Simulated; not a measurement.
# Sr2, PBE: a self-consistent calculation at fixed positions

Program: an electronic-structure code (development build), plane waves with its own PAW datasets. The system is an isolated atom, molecule or cluster in a periodic box.

## Input

Lengths are in Å, energies in eV and positions fractional. Keys for the starting density, mixing and convergence are left out.

```yaml
crystal:
  lattice:
    - [10.014931, 0.0, 0.0]
    - [0.0, 13.613962, 0.0]
    - [0.0, 0.0, 10.242721]
  atoms:
    - { symbol: Sr, position: [0.708548, 0.534866, 0.531437] }
    - { symbol: Sr, position: [0.94715, 0.83812, 0.33234] }
kpoints:
  mp_grid: { grid: [1, 1, 1], shift: [0.0, 0.0, 0.0] }
magnetization:
  spin_polarized: false
scf:
  occupations: { method: fermi_dirac }
  lower_state_search: "off"
hamiltonian:
  pseudopotentials: { kind: paw }
  xc: pbe
basis:
  ecutwfc: 420
```

## Result

- Free energy: -7085.4098 eV per cell, -3542.7049 eV per atom (its zero depends on the PAW datasets)
- Energy extrapolated to zero smearing: -7085.4080 eV per cell
- Valence electrons: 20
- k-points at the start of the run: 1
- Spin: not polarised

Electrons near each atom are the smooth valence density's integral over a sphere (radii in Å: Sr 1.40). The spheres may overlap, only waves up to 11 Å⁻¹ are summed, and the values aren't ionic charges.

| Atom | Electrons |
|---|---|
| Sr 1 | 7.87 |
| Sr 2 | 7.87 |

Long-wave Fourier components of the smooth valence density, as its integral over the cell times exp(-iG·r), in electrons:

| h k l | d, Å | Re | Im |
|---|---|---|---|
| 0 1 0 | 13.614 | -4.24 | 10.1 |
| 0 0 1 | 10.243 | -13.3 | -6.06 |
| 1 0 0 | 10.015 | 6.17 | 11.6 |
| 0 1 1 | 8.185 | 11.9 | -11.0 |
| 0 1 -1 | 8.185 | 0.00 | 0.09 |
| 1 1 0 | 8.067 | 2.17 | -0.20 |
| 1 -1 0 | 8.067 | 10.5 | -12.9 |
| 1 0 1 | 7.161 | -0.99 | -16.2 |
| 1 0 -1 | 7.161 | -2.56 | -1.96 |
| 0 2 0 | 6.807 | 3.67 | 3.76 |
| 1 1 1 | 6.338 | 7.02 | 2.47 |
| 1 1 -1 | 6.338 | -9.23 | 5.26 |
| 1 -1 1 | 6.338 | -9.49 | 4.71 |
| 1 -1 -1 | 6.338 | -3.60 | 13.8 |

This state isn't known to be the ground state.
